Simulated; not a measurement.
# TeNiF3, HSE06: a self-consistent calculation at fixed positions

Program: an electronic-structure code (development build), plane waves with its own PAW datasets. The cell is a known structure type with other elements put in, then strained and with its atoms displaced. It was generated, and needn't be a real material.

## Input

Lengths are in Å, energies in eV and positions fractional. Keys for the starting density, mixing and convergence are left out.

```yaml
crystal:
  lattice:
    - [3.813149, -0.000356, -0.001548]
    - [-0.000356, 3.81876, 0.030535]
    - [-0.001548, 0.030535, 3.831415]
  atoms:
    - { symbol: Te, position: [0.992649, 0.018396, 0.029133] }
    - { symbol: Ni, position: [0.463339, 0.502885, 0.516607], spin: 2.0 }
    - { symbol: F, position: [0.52383, 0.525211, 0.985564] }
    - { symbol: F, position: [0.979826, 0.523734, 0.518153] }
    - { symbol: F, position: [0.527489, 0.017521, 0.478043] }
kpoints:
  mp_grid: { grid: [5, 5, 5], shift: [0, 0, 0] }
magnetization:
  spin_polarized: true
scf:
  occupations: { method: methfessel_paxton, width: 0.015 }
hamiltonian:
  pseudopotentials: { kind: paw }
  xc: hse06
basis:
  ecutwfc: 420
```

## Result

- Free energy: -15242.6827 eV per cell, -3048.5365 eV per atom (its zero depends on the PAW datasets)
- Energy extrapolated to zero smearing: -15242.6827 eV per cell
- Valence electrons: 55
- k-points at the start of the run: 63
- Spin: collinear
- Total spin moment of the cell: about 4.9 μB

Electrons near each atom are the smooth valence density's integral over a sphere (radii in Å: Te 1.40, Ni 1.38, F 0.96). The spheres may overlap, only waves up to 11 Å⁻¹ are summed, and the values aren't ionic charges. The spin moments are the program's own, from other spheres that don't overlap.

| Atom | Electrons | Spin moment, μB |
|---|---|---|
| Te 1 | 13.91 | 1.07 |
| Ni 2 | 18.41 | 1.71 |
| F 3 | 6.83 | 0.22 |
| F 4 | 6.84 | 0.22 |
| F 5 | 6.82 | 0.23 |

Long-wave Fourier components of the smooth valence density, as its integral over the cell times exp(-iG·r), in electrons:

| h k l | d, Å | Re | Im |
|---|---|---|---|
| 0 0 1 | 3.831 | -9.64 | -0.06 |
| 0 1 0 | 3.818 | -9.59 | 0.15 |
| 1 0 0 | 3.813 | -9.11 | -0.19 |
| 0 1 1 | 2.726 | 15.6 | -5.23 |
| 1 0 -1 | 2.704 | 15.2 | 4.55 |
| 1 0 1 | 2.701 | 15.9 | 0.49 |
| 1 -1 0 | 2.698 | 15.8 | 3.46 |
| 1 1 0 | 2.698 | 15.7 | 2.08 |
| 0 1 -1 | 2.683 | 16.3 | 4.01 |
| 1 -1 -1 | 2.219 | 8.74 | -1.18 |
| 1 1 1 | 2.217 | 8.52 | -5.16 |
| 1 1 -1 | 2.195 | 8.53 | -5.87 |
| 1 -1 1 | 2.194 | 8.75 | -0.28 |
| 0 0 2 | 1.915 | 26.4 | -3.27 |

This state isn't known to be the ground state.
